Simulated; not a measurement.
# PrAgK2F6, PBE +U: a self-consistent calculation at fixed positions

Program: an electronic-structure code (development build), plane waves with its own PAW datasets. The cell is a known structure type with other elements put in, at an estimated volume. It was generated, and needn't be a real material.

## Input

Lengths are in Å, energies in eV and positions fractional. Keys for the starting density, mixing and convergence are left out.

```yaml
crystal:
  lattice:
    - [0.0, 4.61902752, 4.61902752]
    - [4.61902752, 0.0, 4.61902752]
    - [4.61902752, 4.61902752, 0.0]
  atoms:
    - { symbol: Pr, position: [0.0, 0.0, 0.0], spin: 2.0 }
    - { symbol: Ag, position: [0.5, 0.5, 0.5] }
    - { symbol: K, position: [0.25, 0.25, 0.25] }
    - { symbol: K, position: [0.75, 0.75, 0.75] }
    - { symbol: F, position: [0.752217592, 0.247782408, 0.247782408] }
    - { symbol: F, position: [0.247782408, 0.752217592, 0.752217592] }
    - { symbol: F, position: [0.247782408, 0.752217592, 0.247782408] }
    - { symbol: F, position: [0.752217592, 0.247782408, 0.752217592] }
    - { symbol: F, position: [0.247782408, 0.247782408, 0.752217592] }
    - { symbol: F, position: [0.752217592, 0.752217592, 0.247782408] }
kpoints:
  mp_grid: { grid: [4, 4, 4], shift: [0.0, 0.0, 0.0] }
magnetization:
  spin_polarized: true
scf:
  occupations: { method: fermi_dirac, width: 0.0742 }
hamiltonian:
  pseudopotentials: { kind: paw }
  xc: pbe
  hubbard:
    projectors: all-electron-ortho-atomic
    sites: [{ species: Pr, l: f, u_eff: 4.49 }]
basis:
  ecutwfc: 420
```

## Result

- Free energy: -22461.6667 eV per cell, -2246.1667 eV per atom (its zero depends on the PAW datasets)
- Energy extrapolated to zero smearing: -22461.6667 eV per cell
- Valence electrons: 92
- k-points at the start of the run: 36 (the crystal's symmetry wasn't imposed)
- Spin: collinear
- Total spin moment of the cell: about 2.0 μB

Electrons near each atom are the smooth valence density's integral over a sphere (radii in Å: Pr 1.40, Ag 1.40, K 1.40, F 0.96). The spheres may overlap, only waves up to 11 Å⁻¹ are summed, and the values aren't ionic charges. The spin moments are the program's own, from other spheres that don't overlap.

| Atom | Electrons | Spin moment, μB |
|---|---|---|
| Pr 1 | 10.47 | 1.88 |
| Ag 2 | 17.96 | 0.00 |
| K 3 | 7.77 | 0.00 |
| K 4 | 7.77 | 0.00 |
| F 5 | 6.69 | 0.00 |
| F 6 | 6.69 | 0.00 |
| F 7 | 6.69 | 0.00 |
| F 8 | 6.69 | 0.00 |
| F 9 | 6.69 | 0.00 |
| F 10 | 6.69 | 0.00 |

Eigenvalues of the Hubbard occupation matrices (spin up; spin down):

- Pr 1 4f: 0.01 0.01 0.02 0.03 0.03 1.00 1.00; 0.00 0.01 0.01 0.01 0.02 0.02 0.02

Long-wave Fourier components of the smooth valence density, as its integral over the cell times exp(-iG·r), in electrons:

| h k l | d, Å | Re | Im |
|---|---|---|---|
| 0 0 1 | 5.334 | -6.53 | 0.00 |
| 0 1 0 | 5.334 | -6.52 | 0.00 |
| 1 0 0 | 5.334 | -6.53 | 0.00 |
| 1 1 1 | 5.334 | -6.53 | 0.00 |
| 0 1 1 | 4.619 | 24.0 | 0.00 |
| 1 0 1 | 4.619 | 24.0 | 0.00 |
| 1 1 0 | 4.619 | 24.0 | 0.00 |
| 1 2 1 | 3.266 | 19.0 | 0.00 |
| 2 1 1 | 3.266 | 19.0 | 0.00 |
| 0 1 -1 | 3.266 | 19.0 | 0.00 |
| 1 0 -1 | 3.266 | 19.0 | 0.00 |
| 1 1 2 | 3.266 | 19.0 | 0.00 |
| 1 -1 0 | 3.266 | 19.0 | 0.00 |
| 1 1 -1 | 2.785 | -7.10 | 0.00 |

This state isn't known to be the ground state. An open f shell has many self-consistent states, and a run often ends in a higher one.
